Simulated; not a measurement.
# Al2Si2Na2, a composed functional: a self-consistent calculation at fixed positions

Program: an electronic-structure code (development build), plane waves with its own PAW datasets. The cell matches entry 7221265 of the Crystallography Open Database, at 1.036 times its volume per atom.

## Input

Lengths are in Å, energies in eV and positions fractional. Keys for the starting density, mixing and convergence are left out.

```yaml
crystal:
  lattice:
    - [4.184232, 0.0, 0.0]
    - [0.0, 4.184232, 0.0]
    - [0.0, 0.0, 7.466855]
  atoms:
    - { symbol: Al, position: [0.75, 0.25, 0.0] }
    - { symbol: Al, position: [0.25, 0.75, 0.0] }
    - { symbol: Si, position: [0.25, 0.25, 0.223] }
    - { symbol: Si, position: [0.75, 0.75, 0.777] }
    - { symbol: Na, position: [0.25, 0.25, 0.622] }
    - { symbol: Na, position: [0.75, 0.75, 0.378] }
kpoints:
  mp_grid: { grid: [4, 4, 3], shift: [0.0, 0.0, 0.5] }
magnetization:
  spin_polarized: false
scf:
  occupations: { method: fermi_dirac }
  lower_state_search: "off"
hamiltonian:
  pseudopotentials: { kind: paw }
  xc: { exchange: { rpbe: 0.7, pbe: 0.3 }, correlation: pbe }
basis:
  ecutwfc: 420
```

## Result

- Free energy: -5331.9388 eV per cell, -888.6565 eV per atom (its zero depends on the PAW datasets)
- Energy extrapolated to zero smearing: -5331.9101 eV per cell
- Valence electrons: 32
- k-points at the start of the run: 12
- Spin: not polarised

Electrons near each atom are the smooth valence density's integral over a sphere (radii in Å: Al 1.40, Si 1.40, Na 1.40). The spheres may overlap, only waves up to 11 Å⁻¹ are summed, and the values aren't ionic charges.

| Atom | Electrons |
|---|---|
| Al 1 | 2.01 |
| Al 2 | 2.01 |
| Si 3 | 3.22 |
| Si 4 | 3.22 |
| Na 5 | 8.26 |
| Na 6 | 8.26 |

Long-wave Fourier components of the smooth valence density, as its integral over the cell times exp(-iG·r), in electrons:

| h k l | d, Å | Re | Im |
|---|---|---|---|
| 0 0 1 | 7.467 | -6.29 | 0.00 |
| 0 0 2 | 3.733 | -0.98 | 0.00 |
| 0 1 1 | 3.650 | 6.40 | 0.00 |
| 0 1 -1 | 3.650 | -6.40 | 0.00 |
| 1 0 1 | 3.650 | 6.40 | 0.00 |
| 1 0 -1 | 3.650 | -6.40 | 0.00 |
| 1 1 0 | 2.959 | -14.4 | 0.00 |
| 1 -1 0 | 2.959 | 14.4 | 0.00 |
| 0 1 2 | 2.786 | -13.5 | 0.00 |
| 0 1 -2 | 2.786 | 13.5 | 0.00 |
| 1 0 2 | 2.786 | -13.5 | 0.00 |
| 1 0 -2 | 2.786 | 13.5 | 0.00 |
| 1 1 1 | 2.751 | 9.57 | 0.00 |
| 1 1 -1 | 2.751 | 9.57 | 0.00 |

This state isn't known to be the ground state.
